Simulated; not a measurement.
# Rb2GeCl6, PBE: a self-consistent calculation at fixed positions

Program: an electronic-structure code (development build), plane waves with its own PAW datasets. The cell is a known structure type with other elements put in, then strained and with its atoms displaced. It was generated, and needn't be a real material.

## Input

Lengths are in Å, energies in eV and positions fractional. Keys for the starting density, mixing and convergence are left out.

```yaml
crystal:
  lattice:
    - [-0.049748, 5.178836, 5.093737]
    - [4.9467, 0.009988, 5.034001]
    - [4.990759, 5.163159, -0.034071]
  atoms:
    - { symbol: Rb, position: [0.236951, 0.252396, 0.262227] }
    - { symbol: Rb, position: [0.760466, 0.731525, 0.759407] }
    - { symbol: Ge, position: [0.980976, 0.00111, 0.028216] }
    - { symbol: Cl, position: [0.763536, 0.253763, 0.223699] }
    - { symbol: Cl, position: [0.221828, 0.776644, 0.230399] }
    - { symbol: Cl, position: [0.226031, 0.781668, 0.761387] }
    - { symbol: Cl, position: [0.786507, 0.222789, 0.779126] }
    - { symbol: Cl, position: [0.231831, 0.247, 0.780221] }
    - { symbol: Cl, position: [0.796325, 0.761449, 0.199011] }
kpoints:
  mp_grid: { grid: [3, 3, 3], shift: [0.0, 0.5, 0.5] }
magnetization:
  spin_polarized: false
scf:
  occupations: { method: fermi_dirac }
  lower_state_search: "off"
hamiltonian:
  pseudopotentials: { kind: paw }
  xc: pbe
basis:
  ecutwfc: 420
```

## Result

- Free energy: -17318.7471 eV per cell, -1924.3052 eV per atom (its zero depends on the PAW datasets)
- Energy extrapolated to zero smearing: -17318.7470 eV per cell
- Valence electrons: 74
- k-points at the start of the run: 14
- Spin: not polarised

Electrons near each atom are the smooth valence density's integral over a sphere (radii in Å: Rb 1.40, Ge 1.40, Cl 1.28). The spheres may overlap, only waves up to 11 Å⁻¹ are summed, and the values aren't ionic charges.

| Atom | Electrons |
|---|---|
| Rb 1 | 7.44 |
| Rb 2 | 7.44 |
| Ge 3 | 13.20 |
| Cl 4 | 6.23 |
| Cl 5 | 6.22 |
| Cl 6 | 6.21 |
| Cl 7 | 6.24 |
| Cl 8 | 6.18 |
| Cl 9 | 6.27 |

Long-wave Fourier components of the smooth valence density, as the integral over the cell of the density times exp(-iG·r), in electrons:

| h k l | d, Å | Re | Im |
|---|---|---|---|
| 1 0 0 | 5.913 | 19.4 | 1.07 |
| 0 0 1 | 5.889 | 18.1 | -1.71 |
| 1 1 1 | 5.835 | 15.3 | -0.92 |
| 0 1 0 | 5.820 | 14.8 | -0.30 |
| 1 0 1 | 5.166 | 10.6 | 1.32 |
| 1 1 0 | 5.080 | 10.1 | 0.66 |
| 0 1 1 | 4.993 | 9.57 | -1.15 |
| 2 1 1 | 3.631 | 12.7 | 2.42 |
| 0 1 -1 | 3.613 | 12.3 | 2.11 |
| 1 0 -1 | 3.595 | 12.5 | 5.17 |
| 1 -1 0 | 3.592 | 12.3 | -0.64 |
| 1 1 2 | 3.588 | 11.8 | -2.60 |
| 1 2 1 | 3.528 | 11.7 | 1.10 |
| 2 0 1 | 3.111 | 6.44 | 0.96 |

This state isn't known to be the ground state.
